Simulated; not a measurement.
# Cu4Ga4, PBE: a self-consistent calculation at fixed positions

Program: an electronic-structure code (development build), plane waves with its own PAW datasets. The cell is a known structure type with other elements put in, then strained and with its atoms displaced. It was generated, and needn't be a real material.

## Input

Lengths are in Å, energies in eV and positions fractional. Keys for the starting density, mixing and convergence are left out.

```yaml
crystal:
  lattice:
    - [6.936587, 0.08668, -0.06632]
    - [0.049883, 4.062159, 0.18577]
    - [-0.050952, 0.248004, 5.623911]
  atoms:
    - { symbol: Cu, position: [0.018458, 0.224706, 0.621802] }
    - { symbol: Cu, position: [0.46664, 0.76157, 0.132518] }
    - { symbol: Cu, position: [0.534879, 0.261594, 0.866824] }
    - { symbol: Cu, position: [0.954905, 0.758594, 0.392596] }
    - { symbol: Ga, position: [0.172616, 0.275237, 0.12185] }
    - { symbol: Ga, position: [0.321425, 0.739182, 0.617712] }
    - { symbol: Ga, position: [0.675405, 0.252315, 0.360593] }
    - { symbol: Ga, position: [0.818148, 0.730337, 0.847259] }
kpoints:
  mp_grid: { grid: [3, 5, 3], shift: [0.5, 0.5, 0.5] }
magnetization:
  spin_polarized: false
scf:
  occupations: { method: fermi_dirac }
  lower_state_search: "off"
hamiltonian:
  pseudopotentials: { kind: paw }
  xc: pbe
basis:
  ecutwfc: 420
```

## Result

- Free energy: -41630.8030 eV per cell, -5203.8504 eV per atom (its zero depends on the PAW datasets)
- Energy extrapolated to zero smearing: -41630.7405 eV per cell
- Valence electrons: 128
- k-points at the start of the run: 23
- Spin: not polarised

Electrons near each atom are the smooth valence density's integral over a sphere (radii in Å: Cu 1.40, Ga 1.40). The spheres may overlap, only waves up to 11 Å⁻¹ are summed, and the values aren't ionic charges.

| Atom | Electrons |
|---|---|
| Cu 1 | 18.34 |
| Cu 2 | 18.29 |
| Cu 3 | 18.32 |
| Cu 4 | 18.36 |
| Ga 5 | 11.60 |
| Ga 6 | 11.67 |
| Ga 7 | 11.70 |
| Ga 8 | 11.69 |

Long-wave Fourier components of the smooth valence density, as its integral over the cell times exp(-iG·r), in electrons:

| h k l | d, Å | Re | Im |
|---|---|---|---|
| 1 0 0 | 6.934 | -0.06 | 3.31 |
| 0 0 1 | 5.606 | -3.75 | 1.60 |
| 1 0 -1 | 4.403 | -31.8 | -4.58 |
| 1 0 1 | 4.317 | -35.0 | -0.16 |
| 0 1 0 | 4.049 | -0.33 | 0.21 |
| 1 1 0 | 3.537 | 3.04 | -0.47 |
| 2 0 0 | 3.467 | 32.5 | 3.56 |
| 1 -1 0 | 3.458 | 1.75 | 0.88 |
| 0 1 1 | 3.432 | 10.8 | -4.06 |
| 0 1 -1 | 3.151 | -17.6 | -2.47 |
| 1 1 1 | 3.088 | -17.6 | 0.89 |
| 1 -1 -1 | 3.064 | 5.70 | -2.37 |
| 2 0 -1 | 2.976 | 3.42 | -6.94 |
| 2 0 1 | 2.922 | -6.39 | -4.73 |

This state isn't known to be the ground state.
